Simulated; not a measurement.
# Cl2Sr2Cu2S6Br, PBE +U: a self-consistent calculation at fixed positions

Program: an electronic-structure code (development build), plane waves with its own PAW datasets. The cell is a crystal's, with a point defect. It was generated, and needn't be a real material.

## Input

Lengths are in Å, energies in eV and positions fractional. Keys for the starting density, mixing and convergence are left out.

```yaml
crystal:
  lattice:
    - [4.06734, -0.005793, 0.01195]
    - [2.043232, -6.703764, -0.004526]
    - [-0.030728, -0.016358, -10.430206]
  atoms:
    - { symbol: Cl, position: [0.010838, 0.995266, 0.0137] }
    - { symbol: Cl, position: [0.047043, 0.999148, 0.492135] }
    - { symbol: Sr, position: [0.721712, 0.498014, 0.748362] }
    - { symbol: Sr, position: [0.259207, 0.480189, 0.261166] }
    - { symbol: Cu, position: [0.455493, 0.050839, 0.756913], spin: 1.0 }
    - { symbol: Cu, position: [0.567539, 0.899425, 0.260563], spin: 1.0 }
    - { symbol: S, position: [0.363407, 0.261696, 0.947104] }
    - { symbol: S, position: [0.595725, 0.690202, 0.434114] }
    - { symbol: S, position: [0.607972, 0.738501, 0.056543] }
    - { symbol: S, position: [0.364676, 0.303377, 0.56618] }
    - { symbol: S, position: [0.119579, 0.860527, 0.747663] }
    - { symbol: S, position: [0.913838, 0.136695, 0.246272] }
    - { symbol: Br, position: [0.132256, 0.679046, 0.493212] }
kpoints:
  mp_grid: { grid: [5, 3, 2], shift: [0.0, 0.5, 0.5] }
magnetization:
  spin_polarized: true
scf:
  occupations: { method: fermi_dirac }
hamiltonian:
  pseudopotentials: { kind: paw }
  xc: pbe
  hubbard:
    sites: [{ species: Cu, l: d, u_eff: 2.88 }]
    projectors: all-electron-ortho-atomic
total_charge: 2
basis:
  ecutwfc: 420
```

## Result

- Free energy: -30704.6042 eV per cell, -2361.8926 eV per atom (its zero depends on the PAW datasets)
- Energy extrapolated to zero smearing: -30704.4387 eV per cell
- Valence electrons: 113
- k-points at the start of the run: 15
- Spin: collinear, with every site's spin moment under 0.01 μB

Electrons near each atom are the smooth valence density's integral over a sphere (radii in Å: Cl 1.28, Sr 1.40, Cu 1.40, S 1.32, Br 1.40). The spheres may overlap, only waves up to 11 Å⁻¹ are summed, and the values aren't ionic charges.

| Atom | Electrons |
|---|---|
| Cl 1 | 5.87 |
| Cl 2 | 6.18 |
| Sr 3 | 7.93 |
| Sr 4 | 7.98 |
| Cu 5 | 18.38 |
| Cu 6 | 18.37 |
| S 7 | 4.93 |
| S 8 | 5.81 |
| S 9 | 4.94 |
| S 10 | 5.08 |
| S 11 | 5.17 |
| S 12 | 5.02 |
| Br 13 | 6.76 |

Long-wave Fourier components of the smooth valence density, as its integral over the cell times exp(-iG·r), in electrons:

| h k l | d, Å | Re | Im |
|---|---|---|---|
| 0 0 1 | 10.430 | -7.26 | -1.20 |
| 0 1 0 | 6.701 | 27.0 | 9.02 |
| 0 1 1 | 5.646 | 19.6 | -3.69 |
| 0 1 -1 | 5.630 | -9.59 | -7.21 |
| 0 0 2 | 5.215 | -28.6 | 4.16 |
| 0 1 2 | 4.122 | -17.4 | 1.56 |
| 0 1 -2 | 4.109 | -14.1 | -1.59 |
| 1 1 0 | 3.895 | -20.8 | -1.88 |
| 1 0 0 | 3.889 | -24.9 | -4.22 |
| 1 1 -1 | 3.655 | -4.26 | -2.60 |
| 1 0 -1 | 3.652 | -8.84 | 5.62 |
| 1 1 1 | 3.643 | -1.15 | -2.19 |
| 1 0 1 | 3.636 | 5.12 | 1.48 |
| 0 0 3 | 3.477 | -0.04 | -2.44 |

This state isn't known to be the ground state.
